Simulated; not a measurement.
# ScSi2Co3, PBE: a self-consistent calculation at fixed positions

Program: an electronic-structure code (development build), plane waves with its own PAW datasets. The cell is a known structure type with other elements put in, then strained and with its atoms displaced. It was generated, and needn't be a real material.

## Input

Lengths are in Å, energies in eV and positions fractional. Keys for the starting density, mixing and convergence are left out.

```yaml
crystal:
  lattice:
    - [5.415182, -0.001093, 0.004356]
    - [-2.708537, 4.697374, 0.00153]
    - [0.002684, 0.002638, 3.333341]
  atoms:
    - { symbol: Sc, position: [0.963965, 0.965823, 0.054033] }
    - { symbol: Si, position: [0.302402, 0.610953, 0.929209] }
    - { symbol: Si, position: [0.745683, 0.372298, 0.031998] }
    - { symbol: Co, position: [0.54576, 0.98962, 0.46407] }
    - { symbol: Co, position: [0.511389, 0.474853, 0.435895] }
    - { symbol: Co, position: [0.981695, 0.511634, 0.489962] }
kpoints:
  mp_grid: { grid: [4, 4, 5], shift: [0.5, 0.5, 0.5] }
magnetization:
  spin_polarized: false
scf:
  occupations: { method: fermi_dirac }
  lower_state_search: "off"
hamiltonian:
  pseudopotentials: { kind: paw }
  xc: pbe
basis:
  ecutwfc: 420
```

## Result

- Free energy: -18787.2871 eV per cell, -3131.2145 eV per atom (its zero depends on the PAW datasets)
- Energy extrapolated to zero smearing: -18787.2296 eV per cell
- Valence electrons: 70
- k-points at the start of the run: 40
- Spin: not polarised

Electrons near each atom are the smooth valence density's integral over a sphere (radii in Å: Sc 1.40, Si 1.40, Co 1.39). The spheres may overlap, only waves up to 11 Å⁻¹ are summed, and the values aren't ionic charges.

| Atom | Electrons |
|---|---|
| Sc 1 | 9.43 |
| Si 2 | 3.83 |
| Si 3 | 4.84 |
| Co 4 | 16.80 |
| Co 5 | 17.07 |
| Co 6 | 17.68 |

Long-wave Fourier components of the smooth valence density, as its integral over the cell times exp(-iG·r), in electrons:

| h k l | d, Å | Re | Im |
|---|---|---|---|
| 0 1 0 | 4.697 | -10.0 | 1.35 |
| 1 -1 0 | 4.692 | -8.25 | -0.43 |
| 1 0 0 | 4.691 | -6.97 | 9.12 |
| 0 0 1 | 3.333 | -29.4 | -11.1 |
| 0 1 1 | 2.720 | 14.9 | 1.87 |
| 1 0 1 | 2.720 | 17.4 | 0.40 |
| 1 -1 1 | 2.718 | 15.8 | -2.40 |
| 1 -1 -1 | 2.717 | 17.3 | 4.14 |
| 0 1 -1 | 2.716 | 15.8 | 0.43 |
| 1 0 -1 | 2.714 | 13.0 | -8.70 |
| 1 -2 0 | 2.711 | -3.39 | 10.9 |
| 1 1 0 | 2.710 | -5.43 | 5.43 |
| 2 -1 0 | 2.708 | -6.50 | -6.31 |
| 0 2 0 | 2.348 | 36.4 | 5.32 |

This state isn't known to be the ground state.
